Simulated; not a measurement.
# Cd2F4O8, r2SCAN: a self-consistent calculation at fixed positions

Program: an electronic-structure code (development build), plane waves with its own PAW datasets. The cell is a known structure type with other elements put in, then strained and with its atoms displaced. It was generated, and needn't be a real material.

## Input

Lengths are in Å, energies in eV and positions fractional. Keys for the starting density, mixing and convergence are left out.

```yaml
crystal:
  lattice:
    - [0.030572, 5.957466, 0.045174]
    - [5.878321, 0.030572, -0.040345]
    - [2.987008, 2.957561, -4.951035]
  atoms:
    - { symbol: Cd, position: [0.99798, 0.999325, 0.999105] }
    - { symbol: Cd, position: [0.740477, 0.246416, 0.501636] }
    - { symbol: F, position: [0.8633, 0.62383, 0.750442] }
    - { symbol: F, position: [0.361854, 0.624432, 0.255245] }
    - { symbol: F, position: [0.377275, 0.626297, 0.746285] }
    - { symbol: F, position: [0.376733, 0.125492, 0.245702] }
    - { symbol: O, position: [0.603057, 0.375618, 0.239824] }
    - { symbol: O, position: [0.13727, 0.414857, 0.725783] }
    - { symbol: O, position: [0.163839, 0.380335, 0.224876] }
    - { symbol: O, position: [0.130502, 0.863966, 0.727272] }
    - { symbol: O, position: [0.132612, 0.858991, 0.27935] }
    - { symbol: O, position: [0.616407, 0.386442, 0.769356] }
    - { symbol: O, position: [0.592791, 0.858251, 0.275268] }
    - { symbol: O, position: [0.608985, 0.839889, 0.771378] }
kpoints:
  mp_grid: { grid: [4, 4, 4], shift: [0.5, 0.5, 0.5] }
magnetization:
  spin_polarized: false
scf:
  occupations: { method: fermi_dirac }
  lower_state_search: "off"
hamiltonian:
  pseudopotentials: { kind: paw }
  xc: r2scan
basis:
  ecutwfc: 500
```

## Result

- Free energy: -24273.7429 eV per cell, -1733.8388 eV per atom (its zero depends on the PAW datasets)
- Energy extrapolated to zero smearing: -24273.5750 eV per cell
- Valence electrons: 116
- k-points at the start of the run: 32
- Spin: not polarised

Electrons near each atom are the smooth valence density's integral over a sphere (radii in Å: Cd 1.40, F 0.96, O 0.95). The spheres may overlap, only waves up to 11 Å⁻¹ are summed, and the values aren't ionic charges.

| Atom | Electrons |
|---|---|
| Cd 1 | 18.87 |
| Cd 2 | 18.91 |
| F 3 | 6.36 |
| F 4 | 6.36 |
| F 5 | 6.36 |
| F 6 | 6.36 |
| O 7 | 5.29 |
| O 8 | 5.26 |
| O 9 | 5.23 |
| O 10 | 5.26 |
| O 11 | 5.25 |
| O 12 | 5.27 |
| O 13 | 5.26 |
| O 14 | 5.28 |

Long-wave Fourier components of the smooth valence density, as its integral over the cell times exp(-iG·r), in electrons:

| h k l | d, Å | Re | Im |
|---|---|---|---|
| 1 0 0 | 5.139 | 3.49 | 4.84 |
| 0 1 1 | 5.085 | 4.64 | 4.32 |
| 1 0 1 | 5.071 | 5.07 | -4.93 |
| 0 1 0 | 5.025 | 5.04 | -4.64 |
| 0 0 1 | 4.953 | -1.00 | 0.31 |
| 1 1 1 | 4.206 | 0.79 | -0.68 |
| 1 -1 0 | 4.162 | 0.30 | -0.54 |
| 1 -1 -1 | 3.218 | 28.7 | 0.53 |
| 1 1 0 | 3.207 | 28.7 | 2.17 |
| 1 1 2 | 3.204 | 28.6 | 1.86 |
| 1 -1 1 | 3.155 | 28.3 | 0.89 |
| 2 0 1 | 2.978 | 27.5 | 2.50 |
| 0 2 1 | 2.939 | 27.3 | 1.79 |
| 1 0 -1 | 2.906 | 21.5 | -19.3 |

This state isn't known to be the ground state.
